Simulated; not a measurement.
# Tb2Al2, a composed functional: a self-consistent calculation at fixed positions

Program: an electronic-structure code (development build), plane waves with its own PAW datasets. The cell is a known structure type with other elements put in, at an estimated volume. It was generated, and needn't be a real material.

## Input

Lengths are in Å, energies in eV and positions fractional. Keys for the starting density, mixing and convergence are left out.

```yaml
crystal:
  lattice:
    - [0.0, 2.618028, 2.618028]
    - [5.236056, 0.0, 5.236056]
    - [2.618028, 2.618028, 0.0]
  atoms:
    - { symbol: Tb, position: [0.0, 0.0, 0.0], spin: 6.0 }
    - { symbol: Tb, position: [0.0, 0.5, 0.0], spin: -6.0 }
    - { symbol: Al, position: [0.5, 0.25, 0.5], spin: 0.0 }
    - { symbol: Al, position: [0.5, 0.75, 0.5], spin: 0.0 }
kpoints:
  mp_grid: { grid: [6, 3, 6], shift: [0.0, 0.0, 0.0] }
magnetization:
  spin_polarized: true
scf:
  occupations: { method: fermi_dirac }
hamiltonian:
  pseudopotentials: { kind: paw }
  xc:
    exchange: { pbe: { weight: 1.0, kappa: 1.059, mu: 0.1859 } }
    correlation: lda
basis:
  ecutwfc: 420
```

## Result

- Free energy: -21051.7642 eV per cell, -5262.9410 eV per atom (its zero depends on the PAW datasets)
- Energy extrapolated to zero smearing: -21051.5549 eV per cell
- Valence electrons: 44
- k-points at the start of the run: 56 (the crystal's symmetry wasn't imposed)
- Spin: collinear
- Total spin moment of the cell: about 0.0 μB

Electrons near each atom are the smooth valence density's integral over a sphere (radii in Å: Tb 1.40, Al 1.40). The spheres may overlap, only waves up to 11 Å⁻¹ are summed, and the values aren't ionic charges. The spin moments are the program's own, from other spheres that don't overlap.

| Atom | Electrons | Spin moment, μB |
|---|---|---|
| Tb 1 | 17.27 | 6.02 |
| Tb 2 | 17.27 | -6.02 |
| Al 3 | 2.63 | 0.00 |
| Al 4 | 2.63 | 0.00 |

Long-wave Fourier components of the smooth valence density, as its integral over the cell times exp(-iG·r), in electrons:

| h k l | d, Å | Re | Im |
|---|---|---|---|
| 0 0 1 | 3.023 | 22.1 | 0.00 |
| 0 2 0 | 3.023 | 22.1 | 0.00 |
| 1 0 0 | 3.023 | 22.1 | 0.00 |
| 1 2 1 | 3.023 | 22.1 | 0.00 |
| 0 2 1 | 2.618 | 20.8 | 0.00 |
| 1 0 1 | 2.618 | 20.8 | 0.00 |
| 1 2 0 | 2.618 | 20.8 | 0.00 |
| 0 2 -1 | 1.851 | 13.3 | 0.00 |
| 1 0 -1 | 1.851 | 13.3 | 0.00 |
| 1 2 2 | 1.851 | 13.3 | 0.00 |
| 1 4 1 | 1.851 | 13.3 | 0.00 |
| 1 -2 0 | 1.851 | 13.3 | 0.00 |
| 2 2 1 | 1.851 | 13.3 | 0.00 |
| 0 2 2 | 1.579 | 10.5 | 0.00 |

This state isn't known to be the ground state. An open f shell has many self-consistent states, and a run often ends in a higher one.
